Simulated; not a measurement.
# Pb9Ce4, r2SCAN: a self-consistent calculation at fixed positions

Program: an electronic-structure code (development build), plane waves with its own PAW datasets. The system is an isolated atom, molecule or cluster in a periodic box.

## Input

Lengths are in Å, energies in eV and positions fractional. Keys for the starting density, mixing and convergence are left out.

```yaml
crystal:
  lattice:
    - [13.321168, 0.0, 0.0]
    - [0.0, 13.321168, 0.0]
    - [0.0, 0.0, 13.321168]
  atoms:
    - { symbol: Pb, position: [0.317095795, 0.317095795, 0.5] }
    - { symbol: Pb, position: [0.317095795, 0.5, 0.317095795] }
    - { symbol: Pb, position: [0.317095795, 0.5, 0.682904205] }
    - { symbol: Pb, position: [0.317095795, 0.682904205, 0.5] }
    - { symbol: Pb, position: [0.5, 0.5, 0.5] }
    - { symbol: Pb, position: [0.682904205, 0.317095795, 0.5] }
    - { symbol: Pb, position: [0.682904205, 0.5, 0.317095795] }
    - { symbol: Ce, position: [0.5, 0.317095795, 0.317095795] }
    - { symbol: Pb, position: [0.682904205, 0.5, 0.682904205] }
    - { symbol: Ce, position: [0.5, 0.317095795, 0.682904205] }
    - { symbol: Pb, position: [0.682904205, 0.682904205, 0.5] }
    - { symbol: Ce, position: [0.5, 0.682904205, 0.317095795] }
    - { symbol: Ce, position: [0.5, 0.682904205, 0.682904205] }
kpoints:
  mp_grid: { grid: [1, 1, 1], shift: [0.0, 0.0, 0.0] }
magnetization:
  spin_polarized: false
scf:
  occupations: { method: fermi_dirac, width: 0.0504 }
  lower_state_search: standard
hamiltonian:
  pseudopotentials: { kind: paw }
  xc: r2scan
basis:
  ecutwfc: 500
```

## Result

- Free energy: -133635.6183 eV per cell, -10279.6629 eV per atom (its zero depends on the PAW datasets)
- Energy extrapolated to zero smearing: -133635.3900 eV per cell
- Valence electrons: 174
- k-points at the start of the run: 1
- Spin: not polarised

Electrons near each atom are the smooth valence density's integral over a sphere (radii in Å: Pb 1.40, Ce 1.40). The spheres may overlap, only waves up to 11 Å⁻¹ are summed, and the values aren't ionic charges.

| Atom | Electrons |
|---|---|
| Pb 1 | 11.96 |
| Pb 2 | 11.96 |
| Pb 3 | 11.96 |
| Pb 4 | 11.96 |
| Pb 5 | 12.01 |
| Pb 6 | 11.96 |
| Pb 7 | 11.96 |
| Ce 8 | 9.26 |
| Pb 9 | 11.96 |
| Ce 10 | 9.26 |
| Pb 11 | 11.96 |
| Ce 12 | 9.26 |
| Ce 13 | 9.26 |

Long-wave Fourier components of the smooth valence density, as its integral over the cell times exp(-iG·r), in electrons:

| h k l | d, Å | Re | Im |
|---|---|---|---|
| 0 0 1 | 13.321 | -109 | 0.00 |
| 0 1 0 | 13.321 | -109 | 0.00 |
| 1 0 0 | 13.321 | -102 | 0.00 |
| 0 1 1 | 9.419 | 62.8 | 0.00 |
| 0 1 -1 | 9.419 | 62.8 | 0.00 |
| 1 0 1 | 9.419 | 60.8 | 0.00 |
| 1 0 -1 | 9.419 | 60.8 | 0.00 |
| 1 1 0 | 9.419 | 60.8 | 0.00 |
| 1 -1 0 | 9.419 | 60.8 | 0.00 |
| 1 1 1 | 7.691 | -36.1 | 0.00 |
| 1 1 -1 | 7.691 | -36.1 | 0.00 |
| 1 -1 1 | 7.691 | -36.1 | 0.00 |
| 1 -1 -1 | 7.691 | -36.1 | 0.00 |
| 0 0 2 | 6.661 | 3.85 | 0.00 |

This state isn't known to be the ground state.
